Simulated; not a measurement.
# Gd2Pb6, r2SCAN: a self-consistent calculation at fixed positions

Program: an electronic-structure code (development build), plane waves with its own PAW datasets. The cell is strained, with displaced atoms. It was generated, and needn't be a real material.

## Input

Lengths are in Å, energies in eV and positions fractional. Keys for the starting density, mixing and convergence are left out.

```yaml
crystal:
  lattice:
    - [9.613483, -0.059523, -0.012074]
    - [-0.029762, 4.757512, -0.044166]
    - [-0.006037, -0.044166, 4.696806]
  atoms:
    - { symbol: Gd, position: [0.995049, 0.994564, 0.979078] }
    - { symbol: Gd, position: [0.505257, 0.000181, 0.996066] }
    - { symbol: Pb, position: [0.994802, 0.476294, 0.483471] }
    - { symbol: Pb, position: [0.490869, 0.491052, 0.486651] }
    - { symbol: Pb, position: [0.250295, 0.986339, 0.477356] }
    - { symbol: Pb, position: [0.760487, 0.97861, 0.478387] }
    - { symbol: Pb, position: [0.252033, 0.466405, 0.001907] }
    - { symbol: Pb, position: [0.761315, 0.478058, 0.022033] }
kpoints:
  mp_grid: { grid: [2, 4, 4], shift: [0.5, 0.5, 0.5] }
magnetization:
  spin_polarized: true
scf:
  occupations: { method: fermi_dirac, width: 0.0641 }
hamiltonian:
  pseudopotentials: { kind: paw }
  xc: r2scan
basis:
  ecutwfc: 500
```

## Result

- Free energy: -90220.3394 eV per cell, -11277.5424 eV per atom (its zero depends on the PAW datasets)
- Energy extrapolated to zero smearing: -90220.3049 eV per cell
- Valence electrons: 120
- k-points at the start of the run: 16
- Spin: collinear
- Total spin moment of the cell: about 0.0 μB

Electrons near each atom are the smooth valence density's integral over a sphere (radii in Å: Gd 1.40, Pb 1.40). The spheres may overlap, only waves up to 11 Å⁻¹ are summed, and the values aren't ionic charges. The spin moments are the program's own, from other spheres that don't overlap.

| Atom | Electrons | Spin moment, μB |
|---|---|---|
| Gd 1 | 15.71 | 7.16 |
| Gd 2 | 15.67 | -7.15 |
| Pb 3 | 12.15 | -0.02 |
| Pb 4 | 12.13 | 0.02 |
| Pb 5 | 12.12 | 0.00 |
| Pb 6 | 12.15 | 0.01 |
| Pb 7 | 12.12 | 0.00 |
| Pb 8 | 12.14 | 0.01 |

Long-wave Fourier components of the smooth valence density, as the integral over the cell of the density times exp(-iG·r), in electrons:

| h k l | d, Å | Re | Im |
|---|---|---|---|
| 1 0 0 | 9.613 | 1.61 | 0.70 |
| 2 0 0 | 4.806 | 6.70 | 5.09 |
| 0 1 0 | 4.757 | 6.94 | -3.08 |
| 0 0 1 | 4.696 | 6.63 | -4.31 |
| 1 -1 0 | 4.285 | 1.36 | 1.37 |
| 1 1 0 | 4.242 | -1.04 | 0.49 |
| 1 0 -1 | 4.224 | -1.24 | -0.05 |
| 1 0 1 | 4.215 | 0.96 | 2.01 |
| 2 -1 0 | 3.402 | 5.60 | -1.48 |
| 0 1 -1 | 3.374 | 6.29 | -4.92 |
| 2 0 -1 | 3.364 | 5.34 | -4.98 |
| 2 1 0 | 3.360 | 5.87 | -2.08 |
| 2 0 1 | 3.354 | 6.07 | 2.47 |
| 0 1 1 | 3.311 | 5.88 | -0.44 |

This state isn't known to be the ground state.
